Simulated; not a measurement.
# F6Rb2Th, PBE: a self-consistent calculation at fixed positions

Program: an electronic-structure code (development build), plane waves with its own PAW datasets. The cell is a known structure type with other elements put in, at an estimated volume. It was generated, and needn't be a real material.

## Input

Lengths are in Å, energies in eV and positions fractional. Keys for the starting density, mixing and convergence are left out.

```yaml
crystal:
  lattice:
    - [6.397642, 0.0, 0.0]
    - [-3.198821, 5.540524, 0.0]
    - [0.0, 0.0, 5.005947]
  atoms:
    - { symbol: F, position: [0.167, 0.833, 0.206] }
    - { symbol: F, position: [0.167, 0.334, 0.206] }
    - { symbol: F, position: [0.666, 0.833, 0.206] }
    - { symbol: F, position: [0.833, 0.167, 0.794] }
    - { symbol: F, position: [0.334, 0.167, 0.794] }
    - { symbol: F, position: [0.833, 0.666, 0.794] }
    - { symbol: Rb, position: [0.3333, 0.6667, 0.691] }
    - { symbol: Rb, position: [0.6667, 0.3333, 0.309] }
    - { symbol: Th, position: [0.0, 0.0, 0.0] }
kpoints:
  mp_grid: { grid: [3, 3, 4], shift: [0.0, 0.0, 0.0] }
magnetization:
  spin_polarized: false
scf:
  occupations: { method: gaussian, width: 0.067 }
  lower_state_search: "off"
hamiltonian:
  pseudopotentials: { kind: paw }
  xc: pbe
basis:
  ecutwfc: 420
```

## Result

- Free energy: -24632.5131 eV per cell, -2736.9459 eV per atom (its zero depends on the PAW datasets)
- Energy extrapolated to zero smearing: -24632.5131 eV per cell
- Valence electrons: 72
- k-points at the start of the run: 14
- Spin: not polarised

Electrons near each atom are the smooth valence density's integral over a sphere (radii in Å: F 0.96, Rb 1.40, Th 1.40). The spheres may overlap, only waves up to 11 Å⁻¹ are summed, and the values aren't ionic charges.

| Atom | Electrons |
|---|---|
| F 1 | 6.75 |
| F 2 | 6.75 |
| F 3 | 6.75 |
| F 4 | 6.75 |
| F 5 | 6.75 |
| F 6 | 6.75 |
| Rb 7 | 7.44 |
| Rb 8 | 7.44 |
| Th 9 | 9.17 |

Long-wave Fourier components of the smooth valence density, as the integral over the cell of the density times exp(-iG·r), in electrons:

| h k l | d, Å | Re | Im |
|---|---|---|---|
| 1 0 0 | 5.540 | 7.86 | 0.00 |
| 0 1 0 | 5.540 | 7.86 | 0.00 |
| 1 -1 0 | 5.540 | 7.85 | 0.00 |
| 0 0 1 | 5.006 | 13.7 | 0.00 |
| 0 1 1 | 3.714 | 10.9 | 0.00 |
| 0 1 -1 | 3.714 | 7.41 | 0.00 |
| 1 0 1 | 3.714 | 7.41 | 0.00 |
| 1 0 -1 | 3.714 | 10.9 | 0.00 |
| 1 -1 1 | 3.714 | 10.9 | 0.00 |
| 1 -1 -1 | 3.714 | 7.41 | 0.00 |
| 1 1 0 | 3.199 | 2.07 | 0.00 |
| 2 -1 0 | 3.199 | 2.07 | 0.00 |
| 1 -2 0 | 3.199 | 2.07 | 0.00 |
| 2 0 0 | 2.770 | -16.2 | 0.00 |

This state isn't known to be the ground state.
